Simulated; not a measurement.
# Mg2K2In2, PBE: a self-consistent calculation at fixed positions

Program: an electronic-structure code (development build), plane waves with its own PAW datasets. The cell is a known structure type with other elements put in, then strained and with its atoms displaced. It was generated, and needn't be a real material.

## Input

Lengths are in Å, energies in eV and positions fractional. Keys for the starting density, mixing and convergence are left out.

```yaml
crystal:
  lattice:
    - [4.830498, -0.076551, -0.047469]
    - [-0.076551, 4.810217, -0.086918]
    - [-0.080911, -0.148151, 8.56963]
  atoms:
    - { symbol: Mg, position: [0.02336, 0.000692, 0.00945] }
    - { symbol: Mg, position: [0.506078, 0.514002, 0.995244] }
    - { symbol: K, position: [0.482291, 0.99878, 0.638588] }
    - { symbol: K, position: [0.990825, 0.491023, 0.340068] }
    - { symbol: In, position: [0.494412, 0.017233, 0.196721] }
    - { symbol: In, position: [0.001367, 0.486568, 0.814727] }
kpoints:
  mp_grid: { grid: [4, 4, 2], shift: [0.5, 0.5, 0.0] }
magnetization:
  spin_polarized: false
scf:
  occupations: { method: fermi_dirac }
  lower_state_search: "off"
hamiltonian:
  pseudopotentials: { kind: paw }
  xc: pbe
basis:
  ecutwfc: 420
```

## Result

- Free energy: -18119.1171 eV per cell, -3019.8528 eV per atom (its zero depends on the PAW datasets)
- Energy extrapolated to zero smearing: -18119.0687 eV per cell
- Valence electrons: 64
- k-points at the start of the run: 16
- Spin: not polarised

Electrons near each atom are the smooth valence density's integral over a sphere (radii in Å: Mg 1.40, K 1.40, In 1.40). The spheres may overlap, only waves up to 11 Å⁻¹ are summed, and the values aren't ionic charges.

| Atom | Electrons |
|---|---|
| Mg 1 | 8.92 |
| Mg 2 | 8.91 |
| K 3 | 7.83 |
| K 4 | 7.85 |
| In 5 | 11.48 |
| In 6 | 11.47 |

Long-wave Fourier components of the smooth valence density, as its integral over the cell times exp(-iG·r), in electrons:

| h k l | d, Å | Re | Im |
|---|---|---|---|
| 0 0 1 | 8.564 | 18.0 | -1.24 |
| 1 0 0 | 4.828 | -0.05 | -1.74 |
| 0 1 0 | 4.806 | 0.02 | -1.62 |
| 0 0 2 | 4.282 | -2.09 | 0.04 |
| 0 1 -1 | 4.257 | -0.73 | 8.53 |
| 1 0 -1 | 4.242 | 0.70 | -7.76 |
| 1 0 1 | 4.170 | 1.75 | 6.15 |
| 0 1 1 | 4.129 | -1.91 | -8.01 |
| 1 -1 0 | 3.462 | -13.2 | -1.71 |
| 1 1 0 | 3.353 | -12.8 | -3.35 |
| 0 1 -2 | 3.256 | 0.36 | 24.1 |
| 1 0 -2 | 3.236 | 0.45 | -20.1 |
| 1 -1 1 | 3.223 | 13.6 | 0.00 |
| 1 -1 -1 | 3.197 | 16.4 | -0.79 |

This state isn't known to be the ground state.
